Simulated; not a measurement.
# Mn3O8Cd2, a composed functional: a self-consistent calculation at fixed positions

Program: an electronic-structure code (development build), plane waves with its own PAW datasets. The cell matches entry 1528776 of the Crystallography Open Database, at 0.984 times its volume per atom.

## Input

Lengths are in Å, energies in eV and positions fractional. Keys for the starting density, mixing and convergence are left out.

```yaml
crystal:
  lattice:
    - [0.0, 5.776691, 0.0]
    - [5.373874, -2.888345, 0.0]
    - [1.638271, 0.0, -4.623759]
  atoms:
    - { symbol: Mn, position: [0.261, 0.0, 0.0] }
    - { symbol: Mn, position: [0.739, 0.0, 0.0] }
    - { symbol: O, position: [0.082, 0.164, 0.101] }
    - { symbol: O, position: [0.918, 0.836, 0.899] }
    - { symbol: Mn, position: [0.0, 0.0, 0.5] }
    - { symbol: O, position: [0.324, 0.182, 0.61] }
    - { symbol: O, position: [0.142, 0.818, 0.39] }
    - { symbol: O, position: [0.676, 0.818, 0.39] }
    - { symbol: O, position: [0.858, 0.182, 0.61] }
    - { symbol: Cd, position: [0.7202, 0.4404, 0.343] }
    - { symbol: Cd, position: [0.2798, 0.5596, 0.657] }
    - { symbol: O, position: [0.601, 0.202, 0.066] }
    - { symbol: O, position: [0.399, 0.798, 0.934] }
kpoints:
  mp_grid: { grid: [4, 4, 4], shift: [0.0, 0.0, 0.0] }
magnetization:
  spin_polarized: false
scf:
  occupations: { method: fermi_dirac }
  lower_state_search: "off"
hamiltonian:
  pseudopotentials: { kind: paw }
  xc: { exchange: r2scan, correlation: pbesol }
basis:
  ecutwfc: 500
```

## Result

- Free energy: -32833.8221 eV per cell, -2525.6786 eV per atom (its zero depends on the PAW datasets)
- Energy extrapolated to zero smearing: -32833.5722 eV per cell
- Valence electrons: 133
- k-points at the start of the run: 24
- Spin: not polarised

Electrons near each atom are the smooth valence density's integral over a sphere (radii in Å: Mn 1.40, O 0.95, Cd 1.40). The spheres may overlap, only waves up to 11 Å⁻¹ are summed, and the values aren't ionic charges.

| Atom | Electrons |
|---|---|
| Mn 1 | 16.40 |
| Mn 2 | 16.40 |
| O 3 | 5.82 |
| O 4 | 5.82 |
| Mn 5 | 16.51 |
| O 6 | 5.79 |
| O 7 | 5.79 |
| O 8 | 5.79 |
| O 9 | 5.79 |
| Cd 10 | 18.66 |
| Cd 11 | 18.66 |
| O 12 | 5.75 |
| O 13 | 5.75 |

Long-wave Fourier components of the smooth valence density, as its integral over the cell times exp(-iG·r), in electrons:

| h k l | d, Å | Re | Im |
|---|---|---|---|
| 0 1 0 | 5.065 | 24.7 | 0.00 |
| 1 0 0 | 5.018 | 7.29 | 0.00 |
| 1 -1 0 | 5.018 | 7.29 | 0.00 |
| 0 0 1 | 4.624 | -3.89 | 0.00 |
| 0 1 1 | 4.180 | 21.9 | 0.00 |
| 1 0 1 | 3.721 | 13.4 | 0.00 |
| 1 -1 -1 | 3.721 | 13.4 | 0.00 |
| 1 0 -1 | 3.151 | -33.6 | 0.00 |
| 1 -1 1 | 3.151 | -33.6 | 0.00 |
| 0 1 -1 | 2.958 | 30.0 | 0.00 |
| 1 1 0 | 2.915 | 25.5 | 0.00 |
| 1 -2 0 | 2.915 | 25.5 | 0.00 |
| 2 -1 0 | 2.888 | 16.9 | 0.00 |
| 1 1 1 | 2.867 | -35.1 | 0.00 |

This state isn't known to be the ground state.
